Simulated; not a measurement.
# Se4In2Tl2, r2SCAN: a self-consistent calculation at fixed positions

Program: an electronic-structure code (development build), plane waves with its own PAW datasets. The cell matches entry 1538261 of the Crystallography Open Database, at 1.036 times its volume per atom.

## Input

Lengths are in Å, energies in eV and positions fractional. Keys for the starting density, mixing and convergence are left out.

```yaml
crystal:
  lattice:
    - [-4.05816724, 4.05816724, 3.45399621]
    - [4.05816724, -4.05816724, 3.45399621]
    - [4.05816724, 4.05816724, -3.45399621]
  atoms:
    - { symbol: Se, position: [0.6731, 0.1731, 0.8462] }
    - { symbol: Se, position: [0.1731, 0.3269, 0.5] }
    - { symbol: Se, position: [0.3269, 0.8269, 0.1538] }
    - { symbol: Se, position: [0.8269, 0.6731, 0.5] }
    - { symbol: In, position: [0.25, 0.25, 0.0] }
    - { symbol: In, position: [0.75, 0.75, 0.0] }
    - { symbol: Tl, position: [0.75, 0.25, 0.5] }
    - { symbol: Tl, position: [0.25, 0.75, 0.5] }
kpoints:
  mp_grid: { grid: [4, 4, 3], shift: [0.0, 0.0, 0.0] }
magnetization:
  spin_polarized: false
scf:
  occupations: { method: gaussian, width: 0.0753 }
  lower_state_search: "off"
hamiltonian:
  pseudopotentials: { kind: paw }
  xc: r2scan
basis:
  ecutwfc: 500
```

## Result

- Free energy: -56055.3457 eV per cell, -7006.9182 eV per atom (its zero depends on the PAW datasets)
- Energy extrapolated to zero smearing: -56055.3457 eV per cell
- Valence electrons: 116
- k-points at the start of the run: 17
- Spin: not polarised

Electrons near each atom are the smooth valence density's integral over a sphere (radii in Å: Se 1.40, In 1.40, Tl 1.40). The spheres may overlap, only waves up to 11 Å⁻¹ are summed, and the values aren't ionic charges.

| Atom | Electrons |
|---|---|
| Se 1 | 14.99 |
| Se 2 | 14.99 |
| Se 3 | 14.99 |
| Se 4 | 14.99 |
| In 5 | 11.22 |
| In 6 | 11.22 |
| Tl 7 | 11.37 |
| Tl 8 | 11.37 |

Long-wave Fourier components of the smooth valence density, as its integral over the cell times exp(-iG·r), in electrons:

| h k l | d, Å | Re | Im |
|---|---|---|---|
| 0 0 1 | 5.739 | -11.8 | 0.00 |
| 1 -1 0 | 5.739 | -11.8 | 0.00 |
| 1 -1 1 | 4.058 | 7.38 | 0.00 |
| 1 -1 -1 | 4.058 | 7.38 | 0.00 |
| 1 1 -1 | 3.454 | 15.1 | 0.00 |
| 0 1 1 | 3.213 | 33.2 | 0.00 |
| 0 1 -2 | 3.213 | -33.2 | 0.00 |
| 1 0 1 | 3.213 | -33.2 | 0.00 |
| 1 0 -2 | 3.213 | 33.2 | 0.00 |
| 1 -2 0 | 3.213 | -33.2 | 0.00 |
| 1 -2 1 | 3.213 | 33.2 | 0.00 |
| 2 -1 0 | 3.213 | 33.2 | 0.00 |
| 2 -1 -1 | 3.213 | -33.2 | 0.00 |
| 0 2 -1 | 2.959 | -10.6 | 0.00 |

This state isn't known to be the ground state.
